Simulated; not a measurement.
# Pb7Pt7, PBE: a self-consistent calculation at fixed positions

Program: an electronic-structure code (development build), plane waves with its own PAW datasets. The cell is a slab in vacuum. It was generated, and needn't be a real material.

## Input

Lengths are in Å, energies in eV and positions fractional. Keys for the starting density, mixing and convergence are left out.

```yaml
crystal:
  lattice:
    - [4.101361, 0.0, 0.0]
    - [2.097062, -3.571766, 0.0]
    - [0.0, 0.0, 31.739608]
  atoms:
    - { symbol: Pb, position: [0.247758, 0.211035, 0.077278] }
    - { symbol: Pb, position: [0.557579, 0.615912, 0.188579] }
    - { symbol: Pb, position: [0.896053, 0.874285, 0.291596] }
    - { symbol: Pb, position: [0.199977, 0.239256, 0.394232] }
    - { symbol: Pb, position: [0.516435, 0.580868, 0.500662] }
    - { symbol: Pb, position: [0.829189, 0.891868, 0.605894] }
    - { symbol: Pb, position: [0.172729, 0.270472, 0.712132] }
    - { symbol: Pt, position: [0.611905, 0.588013, 0.024582] }
    - { symbol: Pt, position: [0.893731, 0.916273, 0.1355] }
    - { symbol: Pt, position: [0.2445, 0.227143, 0.235863] }
    - { symbol: Pt, position: [0.478726, 0.571469, 0.337842] }
    - { symbol: Pt, position: [0.889384, 0.890531, 0.4469] }
    - { symbol: Pt, position: [0.211048, 0.220844, 0.549659] }
    - { symbol: Pt, position: [0.48301, 0.604305, 0.653695] }
kpoints:
  mp_grid: { grid: [5, 5, 1], shift: [0.0, 0.5, 0.0] }
magnetization:
  spin_polarized: false
scf:
  occupations: { method: fermi_dirac }
  lower_state_search: "off"
hamiltonian:
  pseudopotentials: { kind: paw }
  xc: pbe
basis:
  ecutwfc: 420
```

## Result

- Free energy: -171003.6459 eV per cell, -12214.5461 eV per atom (its zero depends on the PAW datasets)
- Energy extrapolated to zero smearing: -171003.5296 eV per cell
- Valence electrons: 224
- k-points at the start of the run: 13
- Spin: not polarised

Electrons near each atom are the smooth valence density's integral over a sphere (radii in Å: Pb 1.40, Pt 1.40). The spheres may overlap, only waves up to 11 Å⁻¹ are summed, and the values aren't ionic charges.

| Atom | Electrons |
|---|---|
| Pb 1 | 11.94 |
| Pb 2 | 12.05 |
| Pb 3 | 12.08 |
| Pb 4 | 11.98 |
| Pb 5 | 12.02 |
| Pb 6 | 12.03 |
| Pb 7 | 11.88 |
| Pt 8 | 16.71 |
| Pt 9 | 16.83 |
| Pt 10 | 16.94 |
| Pt 11 | 16.98 |
| Pt 12 | 16.89 |
| Pt 13 | 16.91 |
| Pt 14 | 16.90 |

Long-wave Fourier components of the smooth valence density, as its integral over the cell times exp(-iG·r), in electrons:

| h k l | d, Å | Re | Im |
|---|---|---|---|
| 0 0 1 | 31.740 | -47.6 | -54.2 |
| 0 0 2 | 15.870 | 5.34 | -46.5 |
| 0 0 3 | 10.580 | 16.0 | -6.78 |
| 0 0 4 | 7.935 | -0.50 | -1.42 |
| 0 0 5 | 6.348 | -4.04 | -14.4 |
| 0 0 6 | 5.290 | 11.0 | -12.8 |
| 0 0 7 | 4.534 | 4.68 | -7.28 |
| 0 0 8 | 3.967 | -2.84 | -5.87 |
| 1 1 0 | 3.577 | -4.31 | -9.82 |
| 0 1 0 | 3.572 | -6.89 | 5.11 |
| 1 1 1 | 3.554 | 6.44 | -12.9 |
| 1 1 -1 | 3.554 | -10.0 | -8.59 |
| 0 1 1 | 3.549 | 2.10 | -7.50 |
| 0 1 -1 | 3.549 | -8.22 | 7.44 |

This state isn't known to be the ground state.
